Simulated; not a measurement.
# Pt6Cd4As2, a composed functional: a self-consistent calculation at fixed positions

Program: an electronic-structure code (development build), plane waves with its own PAW datasets. The cell is a known structure type with other elements put in, at an estimated volume, with no exact symmetry. It was generated, and needn't be a real material.

## Input

Lengths are in Å, energies in eV and positions fractional. Keys for the starting density, mixing and convergence are left out.

```yaml
crystal:
  lattice:
    - [5.69026792, 3.17613704, 0.03704703]
    - [5.79783567, -3.36203438, 0.0238648]
    - [-0.02983717, -0.0111602, -5.55322221]
  atoms:
    - { symbol: Pt, position: [0.946691, 0.050362, 0.9793] }
    - { symbol: Pt, position: [0.056758, 0.942868, 0.46184] }
    - { symbol: Cd, position: [0.659065, 0.987116, 0.696474] }
    - { symbol: Cd, position: [0.349508, 0.00753, 0.183292] }
    - { symbol: Cd, position: [0.023496, 0.349777, 0.688493] }
    - { symbol: Cd, position: [0.979675, 0.657638, 0.198058] }
    - { symbol: As, position: [0.29876, 0.702448, 0.785471] }
    - { symbol: As, position: [0.699605, 0.301875, 0.298807] }
    - { symbol: Pt, position: [0.421305, 0.343735, 0.01741] }
    - { symbol: Pt, position: [0.577054, 0.671596, 0.486832] }
    - { symbol: Pt, position: [0.680085, 0.564073, 0.001472] }
    - { symbol: Pt, position: [0.32981, 0.425175, 0.493914] }
kpoints:
  mp_grid: { grid: [3, 3, 3], shift: [0.0, 0.0, 0.0] }
magnetization:
  spin_polarized: false
scf:
  occupations: { method: methfessel_paxton, width: 0.0261 }
  lower_state_search: "off"
hamiltonian:
  pseudopotentials: { kind: paw }
  xc:
    exchange: { pbe: { weight: 1.0, kappa: 0.733, mu: 0.1757 } }
    correlation: pbe
basis:
  ecutwfc: 420
```

## Result

- Free energy: -117251.6101 eV per cell, -9770.9675 eV per atom (its zero depends on the PAW datasets)
- Energy extrapolated to zero smearing: -117251.6100 eV per cell
- Valence electrons: 218
- k-points at the start of the run: 14
- Spin: not polarised

Electrons near each atom are the smooth valence density's integral over a sphere (radii in Å: Pt 1.40, Cd 1.40, As 1.40). The spheres may overlap, only waves up to 11 Å⁻¹ are summed, and the values aren't ionic charges.

| Atom | Electrons |
|---|---|
| Pt 1 | 17.16 |
| Pt 2 | 17.19 |
| Cd 3 | 18.89 |
| Cd 4 | 18.94 |
| Cd 5 | 18.92 |
| Cd 6 | 19.01 |
| As 7 | 14.76 |
| As 8 | 14.97 |
| Pt 9 | 17.27 |
| Pt 10 | 17.24 |
| Pt 11 | 17.26 |
| Pt 12 | 17.31 |

Long-wave Fourier components of the smooth valence density, as its integral over the cell times exp(-iG·r), in electrons:

| h k l | d, Å | Re | Im |
|---|---|---|---|
| 0 1 0 | 5.761 | -7.68 | 1.62 |
| 1 1 0 | 5.742 | 14.3 | 1.05 |
| 1 0 0 | 5.602 | -5.15 | 0.13 |
| 0 0 1 | 5.553 | -0.40 | -4.89 |
| 1 1 -1 | 4.013 | 1.19 | 0.91 |
| 0 1 -1 | 4.002 | -1.00 | -6.99 |
| 0 1 1 | 3.995 | 3.53 | -5.27 |
| 1 1 1 | 3.970 | -0.03 | -2.90 |
| 1 0 -1 | 3.961 | 0.66 | 5.08 |
| 1 0 1 | 3.926 | -1.23 | 7.56 |
| 1 2 0 | 3.351 | 19.4 | -0.35 |
| 1 -1 0 | 3.268 | 12.2 | -0.57 |
| 2 1 0 | 3.257 | 15.2 | 0.33 |
| 0 2 0 | 2.881 | 20.7 | 4.28 |

This state isn't known to be the ground state.
